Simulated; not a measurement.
# F12Pt2Mn2, PBE +U: a self-consistent calculation at fixed positions

Program: an electronic-structure code (development build), plane waves with its own PAW datasets. The cell matches entry 1536610 of the Crystallography Open Database, at 1.012 times its volume per atom.

## Input

Lengths are in Å, energies in eV and positions fractional. Keys for the starting density, mixing and convergence are left out.

```yaml
crystal:
  lattice:
    - [5.11032057, 2.95045211, 9.52453315]
    - [-2.55516028, 1.47522606, 4.76226657]
    - [0.0, -2.95044207, 4.76226657]
  atoms:
    - { symbol: F, position: [0.1195, 0.649, 0.872], spin: 0.0 }
    - { symbol: F, position: [0.6195, 0.649, 0.872], spin: 0.0 }
    - { symbol: F, position: [0.436, 0.239, 0.649], spin: 0.0 }
    - { symbol: F, position: [0.936, 0.239, 0.649], spin: 0.0 }
    - { symbol: F, position: [0.3245, 0.872, 0.239], spin: 0.0 }
    - { symbol: F, position: [0.8245, 0.872, 0.239], spin: 0.0 }
    - { symbol: F, position: [0.3805, 0.351, 0.128], spin: 0.0 }
    - { symbol: F, position: [0.8805, 0.351, 0.128], spin: 0.0 }
    - { symbol: F, position: [0.064, 0.761, 0.351], spin: 0.0 }
    - { symbol: F, position: [0.564, 0.761, 0.351], spin: 0.0 }
    - { symbol: F, position: [0.1755, 0.128, 0.761], spin: 0.0 }
    - { symbol: F, position: [0.6755, 0.128, 0.761], spin: 0.0 }
    - { symbol: Pt, position: [0.0, 0.0, 0.0], spin: 0.0 }
    - { symbol: Pt, position: [0.5, 0.0, 0.0], spin: 0.0 }
    - { symbol: Mn, position: [0.25, 0.5, 0.5], spin: 4.5 }
    - { symbol: Mn, position: [0.75, 0.5, 0.5], spin: -4.5 }
kpoints:
  mp_grid: { grid: [2, 4, 4], shift: [0.0, 0.5, 0.5] }
magnetization:
  spin_polarized: true
scf:
  occupations: { method: gaussian, width: 0.0103 }
hamiltonian:
  pseudopotentials: { kind: paw }
  xc: pbe
  hubbard:
    projectors: all-electron-ortho-atomic
    sites: [{ species: Mn, l: d, u_eff: 5.24 }]
basis:
  ecutwfc: 420
```

## Result

- Free energy: -42536.7794 eV per cell, -2658.5487 eV per atom (its zero depends on the PAW datasets)
- Energy extrapolated to zero smearing: -42536.7794 eV per cell
- Valence electrons: 150
- k-points at the start of the run: 16
- Spin: collinear
- Total spin moment of the cell: about 0.0 μB

Electrons near each atom are the smooth valence density's integral over a sphere (radii in Å: F 0.96, Pt 1.40, Mn 1.40). The spheres may overlap, only waves up to 11 Å⁻¹ are summed, and the values aren't ionic charges. The spin moments are the program's own, from other spheres that don't overlap.

| Atom | Electrons | Spin moment, μB |
|---|---|---|
| F 1 | 6.77 | 0.01 |
| F 2 | 6.77 | -0.01 |
| F 3 | 6.77 | 0.01 |
| F 4 | 6.77 | -0.01 |
| F 5 | 6.77 | 0.01 |
| F 6 | 6.77 | -0.01 |
| F 7 | 6.77 | 0.01 |
| F 8 | 6.77 | -0.01 |
| F 9 | 6.77 | 0.01 |
| F 10 | 6.77 | -0.01 |
| F 11 | 6.77 | 0.01 |
| F 12 | 6.77 | -0.01 |
| Pt 13 | 17.90 | 0.00 |
| Pt 14 | 17.90 | 0.00 |
| Mn 15 | 14.24 | 4.17 |
| Mn 16 | 14.24 | -4.17 |

Long-wave Fourier components of the smooth valence density, as its integral over the cell times exp(-iG·r), in electrons:

| h k l | d, Å | Re | Im |
|---|---|---|---|
| 2 1 1 | 4.762 | 8.22 | 0.00 |
| 2 0 0 | 4.228 | 6.98 | 0.00 |
| 0 1 0 | 4.228 | 6.98 | 0.00 |
| 0 0 1 | 4.228 | 6.98 | 0.00 |
| 2 1 0 | 3.762 | 60.6 | 0.00 |
| 2 0 1 | 3.762 | 60.6 | 0.00 |
| 0 1 1 | 3.762 | 60.6 | 0.00 |
| 4 1 1 | 2.780 | 28.5 | 0.00 |
| 2 2 1 | 2.780 | 28.5 | 0.00 |
| 2 1 2 | 2.780 | 28.5 | 0.00 |
| 0 1 -1 | 2.555 | 10.1 | 0.00 |
| 2 0 -1 | 2.555 | 10.1 | 0.00 |
| 2 -1 0 | 2.555 | 10.1 | 0.00 |
| 4 2 1 | 2.401 | -2.97 | 0.00 |

This state isn't known to be the ground state.
